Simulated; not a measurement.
# S4Li8N, PBEsol: a self-consistent calculation at fixed positions

Program: an electronic-structure code (development build), plane waves with its own PAW datasets. The cell is a crystal's, with a point defect. It was generated, and needn't be a real material.

## Input

Lengths are in Å, energies in eV and positions fractional. Keys for the starting density, mixing and convergence are left out.

```yaml
crystal:
  lattice:
    - [-5.511918, -0.037998, 0.036779]
    - [-0.036779, -0.015306, 5.605692]
    - [2.775568, 5.913282, 2.769151]
  atoms:
    - { symbol: S, position: [0.038326, 0.981515, 0.011438] }
    - { symbol: S, position: [0.466416, 0.500294, 0.979158] }
    - { symbol: S, position: [0.754448, 0.751543, 0.497947] }
    - { symbol: S, position: [0.225959, 0.225175, 0.483297] }
    - { symbol: Li, position: [0.872364, 0.10802, 0.245084] }
    - { symbol: Li, position: [0.347635, 0.635572, 0.247021] }
    - { symbol: Li, position: [0.620113, 0.854446, 0.756553] }
    - { symbol: Li, position: [0.155947, 0.374697, 0.766304] }
    - { symbol: Li, position: [0.649668, 0.353267, 0.76831] }
    - { symbol: Li, position: [0.087806, 0.86494, 0.751628] }
    - { symbol: Li, position: [0.895659, 0.630375, 0.229856] }
    - { symbol: Li, position: [0.369721, 0.09537, 0.246453] }
    - { symbol: "N", position: [0.771828, 0.24215, 0.474858] }
kpoints:
  mp_grid: { grid: [4, 4, 3], shift: [0.0, 0.0, 0.5] }
magnetization:
  spin_polarized: false
scf:
  occupations: { method: fermi_dirac }
  lower_state_search: "off"
hamiltonian:
  pseudopotentials: { kind: paw }
  xc: pbesol
total_charge: -1
basis:
  ecutwfc: 420
```

## Result

- Free energy: -5547.6368 eV per cell, -426.7413 eV per atom (its zero depends on the PAW datasets)
- Energy extrapolated to zero smearing: -5547.5835 eV per cell
- Valence electrons: 54
- k-points at the start of the run: 26
- Spin: not polarised

Electrons near each atom are the smooth valence density's integral over a sphere (radii in Å: S 1.32, Li 1.40, N 1.02). The spheres may overlap, only waves up to 11 Å⁻¹ are summed, and the values aren't ionic charges.

| Atom | Electrons |
|---|---|
| S 1 | 5.52 |
| S 2 | 5.45 |
| S 3 | 5.39 |
| S 4 | 5.35 |
| Li 5 | 3.11 |
| Li 6 | 3.12 |
| Li 7 | 2.91 |
| Li 8 | 3.15 |
| Li 9 | 2.83 |
| Li 10 | 3.25 |
| Li 11 | 2.95 |
| Li 12 | 3.18 |
| N 13 | 4.43 |

Long-wave Fourier components of the smooth valence density, as its integral over the cell times exp(-iG·r), in electrons:

| h k l | d, Å | Re | Im |
|---|---|---|---|
| 0 0 1 | 5.902 | -3.57 | -1.04 |
| 0 1 0 | 5.074 | 1.47 | -3.12 |
| 0 1 1 | 5.053 | -1.95 | 3.02 |
| 1 0 -1 | 5.019 | -0.77 | -5.06 |
| 1 0 0 | 4.968 | 2.13 | 2.25 |
| 1 1 0 | 3.956 | 4.42 | 0.00 |
| 1 -1 -1 | 3.904 | 3.94 | -2.99 |
| 1 1 -1 | 3.306 | 9.01 | 1.56 |
| 1 1 1 | 3.266 | 7.69 | 1.34 |
| 1 -1 -2 | 3.265 | 9.89 | -0.07 |
| 1 -1 0 | 3.248 | 7.95 | 0.18 |
| 0 1 -1 | 3.228 | -0.61 | 5.07 |
| 1 0 -2 | 3.222 | 0.75 | 3.93 |
| 0 1 2 | 3.212 | 2.63 | -4.91 |

This state isn't known to be the ground state.
